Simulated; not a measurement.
# CrS4, PBE: a self-consistent calculation at fixed positions

Program: an electronic-structure code (development build), plane waves with its own PAW datasets. The system is an isolated atom, molecule or cluster in a periodic box.

## Input

Lengths are in Å, energies in eV and positions fractional. Keys for the starting density, mixing and convergence are left out.

```yaml
crystal:
  lattice:
    - [10.773584, 0.0, 0.0]
    - [0.0, 11.929334, 0.0]
    - [0.0, 0.0, 12.239658]
  atoms:
    - { symbol: Cr, position: [0.49832435, 0.503291256, 0.501985185] }
    - { symbol: S, position: [0.372556832, 0.66353759, 0.498865727] }
    - { symbol: S, position: [0.586619857, 0.525715815, 0.327931739] }
    - { symbol: S, position: [0.627443168, 0.33646241, 0.491527782] }
    - { symbol: S, position: [0.408620413, 0.47378986, 0.672068261] }
kpoints:
  mp_grid: { grid: [1, 1, 1], shift: [0.0, 0.0, 0.0] }
magnetization:
  spin_polarized: false
scf:
  occupations: { method: gaussian, width: 0.0214 }
  lower_state_search: "off"
hamiltonian:
  pseudopotentials: { kind: paw }
  xc: pbe
basis:
  ecutwfc: 420
```

## Result

- Free energy: -6979.9136 eV per cell, -1395.9827 eV per atom (its zero depends on the PAW datasets)
- Energy extrapolated to zero smearing: -6979.9022 eV per cell
- Valence electrons: 38
- k-points at the start of the run: 1
- Spin: not polarised

Electrons near each atom are the smooth valence density's integral over a sphere (radii in Å: Cr 1.40, S 1.32). The spheres may overlap, only waves up to 11 Å⁻¹ are summed, and the values aren't ionic charges.

| Atom | Electrons |
|---|---|
| Cr 1 | 13.12 |
| S 2 | 4.94 |
| S 3 | 4.93 |
| S 4 | 4.89 |
| S 5 | 4.95 |

Long-wave Fourier components of the smooth valence density, as its integral over the cell times exp(-iG·r), in electrons:

| h k l | d, Å | Re | Im |
|---|---|---|---|
| 0 0 1 | 12.240 | -30.2 | -0.18 |
| 0 1 0 | 11.929 | -30.6 | 0.24 |
| 1 0 0 | 10.774 | -30.7 | -0.28 |
| 0 1 1 | 8.543 | 24.9 | -0.26 |
| 0 1 -1 | 8.543 | 22.4 | -0.27 |
| 1 0 1 | 8.087 | 29.8 | 0.34 |
| 1 0 -1 | 8.087 | 19.4 | 0.07 |
| 1 1 0 | 7.995 | 31.2 | 0.01 |
| 1 -1 0 | 7.995 | 20.0 | 0.53 |
| 1 1 1 | 6.694 | -31.7 | -0.17 |
| 1 1 -1 | 6.694 | -20.2 | 0.31 |
| 1 -1 1 | 6.694 | -18.1 | -0.25 |
| 1 -1 -1 | 6.694 | -10.7 | -0.67 |
| 0 0 2 | 6.120 | 16.6 | 0.30 |

This state isn't known to be the ground state.
